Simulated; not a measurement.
# Hf4B4Mg2, a composed functional: a self-consistent calculation at fixed positions

Program: an electronic-structure code (development build), plane waves with its own PAW datasets. The cell is a known structure type with other elements put in, then strained and with its atoms displaced. It was generated, and needn't be a real material.

## Input

Lengths are in Å, energies in eV and positions fractional. Keys for the starting density, mixing and convergence are left out.

```yaml
crystal:
  lattice:
    - [6.615668, -0.038383, 0.029987]
    - [-0.038383, 6.618457, -0.0657]
    - [0.016409, -0.03595, 3.579343]
  atoms:
    - { symbol: Hf, position: [0.170183, 0.673166, 0.506477] }
    - { symbol: Hf, position: [0.326776, 0.168101, 0.506706] }
    - { symbol: Hf, position: [0.829593, 0.325409, 0.510356] }
    - { symbol: Hf, position: [0.671697, 0.827715, 0.503141] }
    - { symbol: B, position: [0.376385, 0.878727, 0.998693] }
    - { symbol: B, position: [0.127208, 0.378035, 0.005661] }
    - { symbol: B, position: [0.626029, 0.120589, 0.989849] }
    - { symbol: B, position: [0.87932, 0.626138, 0.001022] }
    - { symbol: Mg, position: [0.001882, 0.005911, 0.003077] }
    - { symbol: Mg, position: [0.497457, 0.501341, 0.994239] }
kpoints:
  mp_grid: { grid: [2, 2, 3], shift: [0, 0, 0] }
magnetization:
  spin_polarized: false
scf:
  occupations: { method: methfessel_paxton, width: 0.0343 }
hamiltonian:
  pseudopotentials: { kind: paw }
  xc:
    exchange: pbe
    correlation: pbe
    exx: { coeff: 0.209, omega: 0.148 }
basis:
  ecutwfc: 420
```

## Result

The hybrid ran on the mesh above. Its free energy and density were then corrected to a 3×3×5 mesh, by adding the change that a PBE run showed between the two meshes.

- Free energy: -67361.0912 eV per cell, -6736.1091 eV per atom (its zero depends on the PAW datasets)
- Valence electrons: 136
- k-points at the start of the run: 8
- Spin: not polarised

Electrons near each atom are the smooth valence density's integral over a sphere (radii in Å: Hf 1.40, B 1.15, Mg 1.40). The spheres may overlap, only waves up to 11 Å⁻¹ are summed, and the values aren't ionic charges.

| Atom | Electrons |
|---|---|
| Hf 1 | 23.86 |
| Hf 2 | 23.85 |
| Hf 3 | 23.84 |
| Hf 4 | 23.85 |
| B 5 | 2.61 |
| B 6 | 2.60 |
| B 7 | 2.61 |
| B 8 | 2.59 |
| Mg 9 | 9.25 |
| Mg 10 | 9.21 |

Long-wave Fourier components of the smooth valence density, as its integral over the cell times exp(-iG·r), in electrons:

| h k l | d, Å | Re | Im |
|---|---|---|---|
| 0 1 0 | 6.617 | 1.03 | 0.00 |
| 1 0 0 | 6.615 | 0.59 | -0.40 |
| 1 -1 0 | 4.705 | -7.06 | 0.43 |
| 1 1 0 | 4.652 | -6.72 | -0.85 |
| 0 0 1 | 3.579 | -54.4 | 3.44 |
| 0 2 0 | 3.309 | -26.0 | -1.40 |
| 2 0 0 | 3.308 | -25.7 | -0.17 |
| 0 1 -1 | 3.174 | -1.48 | 0.25 |
| 1 0 1 | 3.159 | -0.52 | -0.30 |
| 1 0 -1 | 3.136 | -0.28 | -0.01 |
| 0 1 1 | 3.122 | 0.05 | -0.96 |
| 1 -2 0 | 2.973 | 45.4 | -0.64 |
| 2 -1 0 | 2.972 | -47.5 | -0.11 |
| 1 2 0 | 2.946 | -47.1 | -1.57 |

This state isn't known to be the ground state.
